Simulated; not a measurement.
# Co2ScSn, r2SCAN +U with spin-orbit coupling: a self-consistent calculation at fixed positions

Program: an electronic-structure code (development build), plane waves with its own PAW datasets. The cell matches entry 1524743 of the Crystallography Open Database, at 1.049 times its volume per atom.

## Input

Lengths are in Å, energies in eV and positions fractional. Keys for the starting density, mixing and convergence are left out.

```yaml
crystal:
  lattice:
    - [0.0, 3.143757, 3.143757]
    - [3.143757, 0.0, 3.143757]
    - [3.143757, 3.143757, 0.0]
  atoms:
    - { symbol: Co, position: [0.25, 0.25, 0.25] }
    - { symbol: Co, position: [0.75, 0.75, 0.75] }
    - { symbol: Sc, position: [0.5, 0.5, 0.5] }
    - { symbol: Sn, position: [0.0, 0.0, 0.0] }
kpoints:
  mp_grid: { grid: [5, 5, 5], shift: [0.0, 0.0, 0.0] }
magnetization:
  noncollinear: true
  spin_orbit: true
scf:
  occupations: { method: fermi_dirac, width: 0.0109 }
hamiltonian:
  pseudopotentials: { kind: paw_fr }
  xc: r2scan
  hubbard:
    projectors: all-electron-ortho-atomic
    sites: [{ species: Co, l: d, u: 8.26, j: 0.88 }]
basis:
  ecutwfc: 500
```

## Result

- Free energy: -18420.8140 eV per cell, -4605.2035 eV per atom (its zero depends on the PAW datasets)
- Energy extrapolated to zero smearing: -18420.8127 eV per cell
- Valence electrons: 59
- k-points at the start of the run: 63 (the crystal's symmetry wasn't imposed)
- Spin: spinor wavefunctions, with every site's spin moment under 0.01 μB

Electrons near each atom are the smooth valence density's integral over a sphere (radii in Å: Co 1.39, Sc 1.40, Sn 1.40). The spheres may overlap, only waves up to 11 Å⁻¹ are summed, and the values aren't ionic charges.

| Atom | Electrons |
|---|---|
| Co 1 | 16.73 |
| Co 2 | 16.73 |
| Sc 3 | 9.73 |
| Sn 4 | 12.49 |

Eigenvalues of the Hubbard occupation matrices (spin and orbital together):

- Co 1 3d: 0.11 0.11 0.95 0.95 0.95 0.95 0.95 0.95 0.96 0.96
- Co 2 3d: 0.11 0.11 0.95 0.95 0.95 0.95 0.95 0.95 0.96 0.96

Long-wave Fourier components of the smooth valence density, as its integral over the cell times exp(-iG·r), in electrons:

| h k l | d, Å | Re | Im |
|---|---|---|---|
| 0 0 1 | 3.630 | 2.14 | 0.00 |
| 0 1 0 | 3.630 | 2.14 | 0.00 |
| 1 0 0 | 3.630 | 2.14 | 0.00 |
| 1 1 1 | 3.630 | 2.14 | 0.00 |
| 0 1 1 | 3.144 | -10.8 | 0.00 |
| 1 0 1 | 3.144 | -10.8 | 0.00 |
| 1 1 0 | 3.144 | -10.8 | 0.00 |
| 0 1 -1 | 2.223 | 31.6 | 0.00 |
| 1 0 -1 | 2.223 | 31.5 | 0.00 |
| 1 1 2 | 2.223 | 31.6 | 0.00 |
| 1 2 1 | 2.223 | 31.6 | 0.00 |
| 1 -1 0 | 2.223 | 31.5 | 0.00 |
| 2 1 1 | 2.223 | 31.5 | 0.00 |
| 0 1 2 | 1.896 | 1.06 | 0.00 |

A later search on this cell and these settings reached a state 1366 meV per atom lower, so the state above isn't the ground state.
